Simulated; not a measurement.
# SmCu, PBE: a self-consistent calculation at fixed positions

Program: an electronic-structure code (development build), plane waves with its own PAW datasets. The cell is a known structure type with other elements put in, then strained and with its atoms displaced. It was generated, and needn't be a real material.

## Input

Lengths are in Å, energies in eV and positions fractional. Keys for the starting density, mixing and convergence are left out.

```yaml
crystal:
  lattice:
    - [0.000835, 2.584398, 2.580259]
    - [2.572501, -0.00163, 2.582724]
    - [2.583049, 2.597411, -0.012178]
  atoms:
    - { symbol: Sm, position: [0.011975, 0.998419, 0.994409] }
    - { symbol: Cu, position: [0.497568, 0.525505, 0.494025] }
kpoints:
  mp_grid: { grid: [6, 6, 6], shift: [0.5, 0.5, 0.5] }
magnetization:
  spin_polarized: false
scf:
  occupations: { method: fermi_dirac }
  lower_state_search: "off"
hamiltonian:
  pseudopotentials: { kind: paw }
  xc: pbe
basis:
  ecutwfc: 420
```

## Result

- Free energy: -14863.9229 eV per cell, -7431.9614 eV per atom (its zero depends on the PAW datasets)
- Energy extrapolated to zero smearing: -14863.5782 eV per cell
- Valence electrons: 35
- k-points at the start of the run: 108
- Spin: not polarised

Electrons near each atom are the smooth valence density's integral over a sphere (radii in Å: Sm 1.40, Cu 1.40). The spheres may overlap, only waves up to 11 Å⁻¹ are summed, and the values aren't ionic charges.

| Atom | Electrons |
|---|---|
| Sm 1 | 14.21 |
| Cu 2 | 18.99 |

Long-wave Fourier components of the smooth valence density, as its integral over the cell times exp(-iG·r), in electrons:

| h k l | d, Å | Re | Im |
|---|---|---|---|
| 0 0 1 | 2.999 | -5.87 | -0.24 |
| 0 1 0 | 2.983 | -5.69 | 2.41 |
| 1 1 1 | 2.981 | -5.80 | 1.30 |
| 1 0 0 | 2.979 | -5.90 | -0.88 |
| 1 0 1 | 2.592 | 20.9 | 0.42 |
| 1 1 0 | 2.587 | 20.7 | -2.43 |
| 0 1 1 | 2.577 | 20.7 | -1.32 |
| 0 1 -1 | 1.836 | 14.6 | -2.17 |
| 1 1 2 | 1.831 | 14.7 | -0.71 |
| 1 0 -1 | 1.829 | 14.7 | -0.70 |
| 2 1 1 | 1.826 | 14.6 | -1.41 |
| 1 -1 0 | 1.823 | 14.5 | 1.46 |
| 1 2 1 | 1.823 | 14.3 | -2.84 |
| 1 0 2 | 1.567 | -5.98 | -0.82 |

This state isn't known to be the ground state.
